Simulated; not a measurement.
# Cu4F8, r2SCAN +U: a self-consistent calculation at fixed positions

Program: an electronic-structure code (development build), plane waves with its own PAW datasets. The cell matches entry 1533167 of the Crystallography Open Database, at 1.024 times its volume per atom.

## Input

Lengths are in Å, energies in eV and positions fractional. Keys for the starting density, mixing and convergence are left out.

```yaml
crystal:
  lattice:
    - [3.33496557, 4.60485273, 0.0]
    - [-2.79218959, 4.60485273, 4.62684395]
    - [0.54277598, 0.0, 4.62684395]
  atoms:
    - { symbol: Cu, position: [0.0, 0.0, 0.0] }
    - { symbol: Cu, position: [0.5, 0.5, 0.5] }
    - { symbol: Cu, position: [0.0, 0.5, 0.0] }
    - { symbol: Cu, position: [0.5, 0.0, 0.5] }
    - { symbol: F, position: [0.12875, 0.16805, 0.12705] }
    - { symbol: F, position: [0.62875, 0.66805, 0.62705] }
    - { symbol: F, position: [0.16805, 0.62875, 0.57615] }
    - { symbol: F, position: [0.66805, 0.12875, 0.07615] }
    - { symbol: F, position: [0.37125, 0.33195, 0.37295] }
    - { symbol: F, position: [0.87125, 0.83195, 0.87295] }
    - { symbol: F, position: [0.33195, 0.87125, 0.92385] }
    - { symbol: F, position: [0.83195, 0.37125, 0.42385] }
kpoints:
  mp_grid: { grid: [4, 4, 5], shift: [0.0, 0.5, 0.0] }
magnetization:
  spin_polarized: true
scf:
  occupations: { method: fermi_dirac }
hamiltonian:
  pseudopotentials: { kind: paw }
  xc: r2scan
  hubbard:
    projectors: all-electron-ortho-atomic
    sites: [{ species: Cu, l: d, u_eff: 2.88 }]
basis:
  ecutwfc: 500
```

## Result

- Free energy: -33000.2786 eV per cell, -2750.0232 eV per atom (its zero depends on the PAW datasets)
- Energy extrapolated to zero smearing: -33000.2786 eV per cell
- Valence electrons: 132
- k-points at the start of the run: 40
- Spin: collinear
- Total spin moment of the cell: about 0.0 μB

Electrons near each atom are the smooth valence density's integral over a sphere (radii in Å: Cu 1.40, F 0.96). The spheres may overlap, only waves up to 11 Å⁻¹ are summed, and the values aren't ionic charges. The spin moments are the program's own, from other spheres that don't overlap.

| Atom | Electrons | Spin moment, μB |
|---|---|---|
| Cu 1 | 18.66 | -0.80 |
| Cu 2 | 18.66 | -0.80 |
| Cu 3 | 18.66 | 0.80 |
| Cu 4 | 18.66 | 0.80 |
| F 5 | 6.74 | 0.00 |
| F 6 | 6.74 | 0.00 |
| F 7 | 6.74 | 0.00 |
| F 8 | 6.74 | 0.00 |
| F 9 | 6.74 | 0.00 |
| F 10 | 6.74 | 0.00 |
| F 11 | 6.74 | 0.00 |
| F 12 | 6.74 | 0.00 |

Long-wave Fourier components of the smooth valence density, as its integral over the cell times exp(-iG·r), in electrons:

| h k l | d, Å | Re | Im |
|---|---|---|---|
| 1 2 1 | 3.264 | 62.9 | 0.00 |
| 1 0 -1 | 3.264 | 62.9 | 0.00 |
| 1 0 1 | 2.855 | 54.5 | 0.00 |
| 0 2 0 | 2.689 | 43.0 | 0.00 |
| 2 0 0 | 2.689 | 43.0 | 0.00 |
| 1 -2 -1 | 2.556 | 33.2 | 0.00 |
| 0 1 -1 | 2.427 | 36.5 | 0.00 |
| 2 1 1 | 2.427 | -36.5 | 0.00 |
| 0 2 2 | 2.313 | 19.4 | 0.00 |
| 2 2 0 | 2.302 | 19.8 | 0.00 |
| 0 3 1 | 2.235 | -29.6 | 0.00 |
| 2 -1 -1 | 2.235 | 29.6 | 0.00 |
| 1 3 2 | 2.067 | 17.2 | 0.00 |
| 1 -1 -2 | 2.067 | -17.2 | 0.00 |

This state isn't known to be the ground state.
